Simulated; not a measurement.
# Ba2Au4S4, r2SCAN: a self-consistent calculation at fixed positions

Program: an electronic-structure code (development build), plane waves with its own PAW datasets. The cell is strained, with displaced atoms. It was generated, and needn't be a real material.

## Input

Lengths are in Å, energies in eV and positions fractional. Keys for the starting density, mixing and convergence are left out.

```yaml
crystal:
  lattice:
    - [0.022442, 6.579841, 0.00549]
    - [6.527885, 0.022442, -0.004998]
    - [3.280165, 3.295648, -6.587978]
  atoms:
    - { symbol: Ba, position: [0.37333, 0.625678, 0.76014] }
    - { symbol: Ba, position: [0.600166, 0.376154, 0.262853] }
    - { symbol: Au, position: [0.992311, 0.484449, 0.506055] }
    - { symbol: Au, position: [0.499622, 0.995086, 0.996259] }
    - { symbol: Au, position: [0.004168, 0.010403, 0.495764] }
    - { symbol: Au, position: [0.99426, 0.996387, 0.993266] }
    - { symbol: S, position: [0.121274, 0.379628, 0.251811] }
    - { symbol: S, position: [0.386326, 0.140077, 0.720352] }
    - { symbol: S, position: [0.871229, 0.620936, 0.753213] }
    - { symbol: S, position: [0.624778, 0.85917, 0.262279] }
kpoints:
  mp_grid: { grid: [3, 3, 3], shift: [0.5, 0.0, 0.5] }
magnetization:
  spin_polarized: false
scf:
  occupations: { method: gaussian, width: 0.0924 }
  lower_state_search: "off"
hamiltonian:
  pseudopotentials: { kind: paw }
  xc: r2scan
basis:
  ecutwfc: 500
```

## Result

- Free energy: -68216.7140 eV per cell, -6821.6714 eV per atom (its zero depends on the PAW datasets)
- Energy extrapolated to zero smearing: -68216.7140 eV per cell
- Valence electrons: 120
- k-points at the start of the run: 14
- Spin: not polarised

Electrons near each atom are the smooth valence density's integral over a sphere (radii in Å: Ba 1.40, Au 1.40, S 1.32). The spheres may overlap, only waves up to 11 Å⁻¹ are summed, and the values aren't ionic charges.

| Atom | Electrons |
|---|---|
| Ba 1 | 7.30 |
| Ba 2 | 7.32 |
| Au 3 | 17.95 |
| Au 4 | 17.78 |
| Au 5 | 17.91 |
| Au 6 | 17.81 |
| S 7 | 5.58 |
| S 8 | 5.36 |
| S 9 | 5.42 |
| S 10 | 5.39 |

Long-wave Fourier components of the smooth valence density, as its integral over the cell times exp(-iG·r), in electrons:

| h k l | d, Å | Re | Im |
|---|---|---|---|
| 0 0 1 | 6.588 | -1.45 | 1.24 |
| 1 0 0 | 5.891 | 22.3 | 0.46 |
| 1 0 1 | 5.883 | -23.3 | 0.91 |
| 0 1 1 | 5.853 | 23.1 | 4.90 |
| 0 1 0 | 5.846 | 22.3 | -1.72 |
| 1 1 1 | 4.650 | 0.82 | 3.29 |
| 1 -1 0 | 4.618 | 1.19 | 2.01 |
| 1 1 0 | 3.799 | -4.68 | -2.12 |
| 1 1 2 | 3.799 | 4.65 | 0.50 |
| 1 -1 -1 | 3.786 | -4.85 | 1.92 |
| 1 -1 1 | 3.778 | 4.58 | -1.25 |
| 1 0 -1 | 3.656 | -31.9 | -0.60 |
| 1 0 2 | 3.650 | 32.5 | 0.85 |
| 0 1 2 | 3.647 | 32.8 | 0.24 |

This state isn't known to be the ground state.
